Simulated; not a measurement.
# Ce4Co2Si6, PBE: a self-consistent calculation at fixed positions

Program: an electronic-structure code (development build), plane waves with its own PAW datasets. The cell is a slab in vacuum. It was generated, and needn't be a real material.

## Input

Lengths are in Å, energies in eV and positions fractional. Keys for the starting density, mixing and convergence are left out.

```yaml
crystal:
  lattice:
    - [4.201285, 0.0, 0.0]
    - [-0.110361, 8.01207, 0.0]
    - [0.0, 0.0, 19.491569]
  atoms:
    - { symbol: Ce, position: [0.99892, 0.949352, 0.033589] }
    - { symbol: Ce, position: [0.989989, 0.455658, 0.031518] }
    - { symbol: Ce, position: [0.019348, 0.181177, 0.210844] }
    - { symbol: Ce, position: [0.029711, 0.684885, 0.210334] }
    - { symbol: Co, position: [0.529564, 0.935637, 0.26817] }
    - { symbol: Co, position: [0.530028, 0.434302, 0.153289] }
    - { symbol: Si, position: [0.516542, 0.941776, 0.153754] }
    - { symbol: Si, position: [0.510716, 0.690149, 0.089703] }
    - { symbol: Si, position: [0.543472, 0.160763, 0.323884] }
    - { symbol: Si, position: [0.51112, 0.418621, 0.266353] }
    - { symbol: Si, position: [0.541473, 0.669027, 0.326862] }
    - { symbol: Si, position: [0.51049, 0.210742, 0.089673] }
kpoints:
  mp_grid: { grid: [4, 3, 1], shift: [0.0, 0.0, 0.0] }
magnetization:
  spin_polarized: false
scf:
  occupations: { method: fermi_dirac }
  lower_state_search: "off"
hamiltonian:
  pseudopotentials: { kind: paw }
  xc: pbe
basis:
  ecutwfc: 420
```

## Result

- Free energy: -40370.6813 eV per cell, -3364.2234 eV per atom (its zero depends on the PAW datasets)
- Energy extrapolated to zero smearing: -40370.1507 eV per cell
- Valence electrons: 106
- k-points at the start of the run: 7
- Spin: not polarised

Electrons near each atom are the smooth valence density's integral over a sphere (radii in Å: Ce 1.40, Co 1.39, Si 1.40). The spheres may overlap, only waves up to 11 Å⁻¹ are summed, and the values aren't ionic charges.

| Atom | Electrons |
|---|---|
| Ce 1 | 9.31 |
| Ce 2 | 9.32 |
| Ce 3 | 9.36 |
| Ce 4 | 9.33 |
| Co 5 | 16.91 |
| Co 6 | 16.98 |
| Si 7 | 3.61 |
| Si 8 | 3.43 |
| Si 9 | 3.38 |
| Si 10 | 3.64 |
| Si 11 | 3.12 |
| Si 12 | 3.49 |

Long-wave Fourier components of the smooth valence density, as its integral over the cell times exp(-iG·r), in electrons:

| h k l | d, Å | Re | Im |
|---|---|---|---|
| 0 0 1 | 19.492 | 41.0 | -76.3 |
| 0 0 2 | 9.746 | -26.8 | -34.1 |
| 0 1 0 | 8.012 | 0.10 | -0.13 |
| 0 1 1 | 7.410 | -8.03 | -5.90 |
| 0 1 -1 | 7.410 | -9.11 | -0.87 |
| 0 0 3 | 6.497 | -4.25 | 10.5 |
| 0 1 2 | 6.189 | -14.1 | 11.3 |
| 0 1 -2 | 6.189 | -2.20 | -16.4 |
| 0 1 3 | 5.046 | 9.51 | 21.1 |
| 0 1 -3 | 5.046 | 20.3 | -7.41 |
| 0 0 4 | 4.873 | 17.5 | -3.43 |
| 1 0 0 | 4.201 | -13.1 | 5.48 |
| 0 1 4 | 4.163 | 24.3 | -4.51 |
| 0 1 -4 | 4.163 | 13.3 | 20.4 |

This state isn't known to be the ground state.
